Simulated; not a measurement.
# O2Cl2Ni2, a composed functional: a self-consistent calculation at fixed positions

Program: an electronic-structure code (development build), plane waves with its own PAW datasets. The cell is a known structure type with other elements put in, at an estimated volume. It was generated, and needn't be a real material.

## Input

Lengths are in Å, energies in eV and positions fractional. Keys for the starting density, mixing and convergence are left out.

```yaml
crystal:
  lattice:
    - [3.742545, 0.0, 0.0]
    - [0.0, 3.322423, 0.0]
    - [0.0, 0.0, 7.952661]
  atoms:
    - { symbol: O, position: [0.75, 0.75, 0.9446] }
    - { symbol: O, position: [0.25, 0.25, 0.0554] }
    - { symbol: Cl, position: [0.25, 0.25, 0.66804] }
    - { symbol: Cl, position: [0.75, 0.75, 0.33196] }
    - { symbol: Ni, position: [0.25, 0.75, 0.88068], spin: 2.0 }
    - { symbol: Ni, position: [0.75, 0.25, 0.11932], spin: 2.0 }
kpoints:
  mp_grid: { grid: [5, 5, 3], shift: [0, 0, 0] }
magnetization:
  spin_polarized: true
scf:
  occupations: { method: fermi_dirac, width: 0.1142 }
hamiltonian:
  pseudopotentials: { kind: paw }
  xc: { preset: r2scan0, exx: 0.282 }
basis:
  ecutwfc: 500
```

## Result

- Free energy: -14987.6642 eV per cell, -2497.9440 eV per atom (its zero depends on the PAW datasets)
- Energy extrapolated to zero smearing: -14987.6642 eV per cell
- Valence electrons: 62
- k-points at the start of the run: 18
- Spin: collinear
- Total spin moment of the cell: about 2.0 μB

Electrons near each atom are the smooth valence density's integral over a sphere (radii in Å: O 0.95, Cl 1.28, Ni 1.38). The spheres may overlap, only waves up to 11 Å⁻¹ are summed, and the values aren't ionic charges. The spin moments are the program's own, from other spheres that don't overlap.

| Atom | Electrons | Spin moment, μB |
|---|---|---|
| O 1 | 5.59 | -0.54 |
| O 2 | 5.59 | -0.54 |
| Cl 3 | 6.21 | -0.05 |
| Cl 4 | 6.21 | -0.05 |
| Ni 5 | 17.63 | 1.59 |
| Ni 6 | 17.63 | 1.59 |

Long-wave Fourier components of the smooth valence density, as its integral over the cell times exp(-iG·r), in electrons:

| h k l | d, Å | Re | Im |
|---|---|---|---|
| 0 0 1 | 7.953 | 29.4 | 0.00 |
| 0 0 2 | 3.976 | 4.91 | 0.00 |
| 1 0 1 | 3.386 | 23.0 | 0.00 |
| 1 0 -1 | 3.386 | -23.0 | 0.00 |
| 0 1 1 | 3.066 | -15.1 | 0.00 |
| 0 1 -1 | 3.066 | 15.1 | 0.00 |
| 1 0 2 | 2.725 | 15.2 | 0.00 |
| 1 0 -2 | 2.725 | -15.2 | 0.00 |
| 0 0 3 | 2.651 | -5.89 | 0.00 |
| 0 1 2 | 2.550 | -34.1 | 0.00 |
| 0 1 -2 | 2.550 | 34.2 | 0.00 |
| 1 1 0 | 2.485 | 11.9 | 0.00 |
| 1 -1 0 | 2.485 | -11.9 | 0.00 |
| 1 1 1 | 2.372 | 12.7 | 0.00 |

This state isn't known to be the ground state.
